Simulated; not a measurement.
# KNi4O8, a composed functional: a self-consistent calculation at fixed positions

Program: an electronic-structure code (development build), plane waves with its own PAW datasets. The cell is a slab in vacuum. It was generated, and needn't be a real material.

## Input

Lengths are in Å, energies in eV and positions fractional. Keys for the starting density, mixing and convergence are left out.

```yaml
crystal:
  lattice:
    - [7.092841, 0.0, 0.0]
    - [-0.335386, -7.058436, 0.0]
    - [0.0, 0.0, 19.16730079]
  atoms:
    - { symbol: K, position: [0.951219, 0.041606, 0.49956157] }
    - { symbol: Ni, position: [0.49681, 0.200788, 0.44821319] }
    - { symbol: Ni, position: [0.1541, 0.516931, 0.46917009] }
    - { symbol: Ni, position: [0.420127, 0.882612, 0.54711543] }
    - { symbol: Ni, position: [0.761296, 0.557136, 0.51679334] }
    - { symbol: O, position: [0.351071, 0.351281, 0.50655264] }
    - { symbol: O, position: [0.229167, 0.691877, 0.54570661] }
    - { symbol: O, position: [0.583739, 0.741004, 0.49004331] }
    - { symbol: O, position: [0.682961, 0.422757, 0.44346359] }
    - { symbol: O, position: [0.572057, 0.123542, 0.54003933] }
    - { symbol: O, position: [0.978568, 0.4367, 0.55653641] }
    - { symbol: O, position: [0.342935, 0.963372, 0.45208662] }
    - { symbol: O, position: [0.932473, 0.662416, 0.44612682] }
kpoints:
  mp_grid: { grid: [3, 3, 1], shift: [0.0, 0.5, 0.0] }
magnetization:
  spin_polarized: false
scf:
  occupations: { method: fermi_dirac }
  lower_state_search: "off"
hamiltonian:
  pseudopotentials: { kind: paw }
  xc: { exchange: { b88: 0.81, slater: 0.19 }, correlation: lda }
efield:
  axis: 3
  dipole_correction: true
basis:
  ecutwfc: 420
```

## Result

- Free energy: -29545.1929 eV per cell, -2272.7071 eV per atom (its zero depends on the PAW datasets)
- Energy extrapolated to zero smearing: -29544.9094 eV per cell
- Valence electrons: 129
- k-points at the start of the run: 5
- Spin: not polarised

Electrons near each atom are the smooth valence density's integral over a sphere (radii in Å: K 1.40, Ni 1.38, O 0.95). The spheres may overlap, only waves up to 11 Å⁻¹ are summed, and the values aren't ionic charges.

| Atom | Electrons |
|---|---|
| K 1 | 7.81 |
| Ni 2 | 17.77 |
| Ni 3 | 17.44 |
| Ni 4 | 17.81 |
| Ni 5 | 18.06 |
| O 6 | 5.43 |
| O 7 | 5.44 |
| O 8 | 5.45 |
| O 9 | 5.49 |
| O 10 | 5.46 |
| O 11 | 5.39 |
| O 12 | 5.43 |
| O 13 | 5.44 |

Long-wave Fourier components of the smooth valence density, as its integral over the cell times exp(-iG·r), in electrons:

| h k l | d, Å | Re | Im |
|---|---|---|---|
| 0 0 1 | 19.167 | -124 | -2.76 |
| 0 0 2 | 9.584 | 109 | 5.00 |
| 1 0 0 | 7.085 | -20.8 | -4.51 |
| 0 1 0 | 7.058 | -17.0 | 4.81 |
| 1 0 1 | 6.645 | 19.8 | 4.59 |
| 1 0 -1 | 6.645 | 19.4 | 3.64 |
| 0 1 1 | 6.624 | 10.3 | -1.90 |
| 0 1 -1 | 6.624 | 23.3 | -7.92 |
| 0 0 3 | 6.389 | -88.1 | -6.32 |
| 1 0 2 | 5.697 | -16.2 | -3.60 |
| 1 0 -2 | 5.697 | -16.1 | -2.34 |
| 0 1 2 | 5.683 | -3.95 | -0.52 |
| 0 1 -2 | 5.683 | -28.2 | 10.9 |
| 1 -1 0 | 5.123 | -32.4 | -20.1 |

This state isn't known to be the ground state.
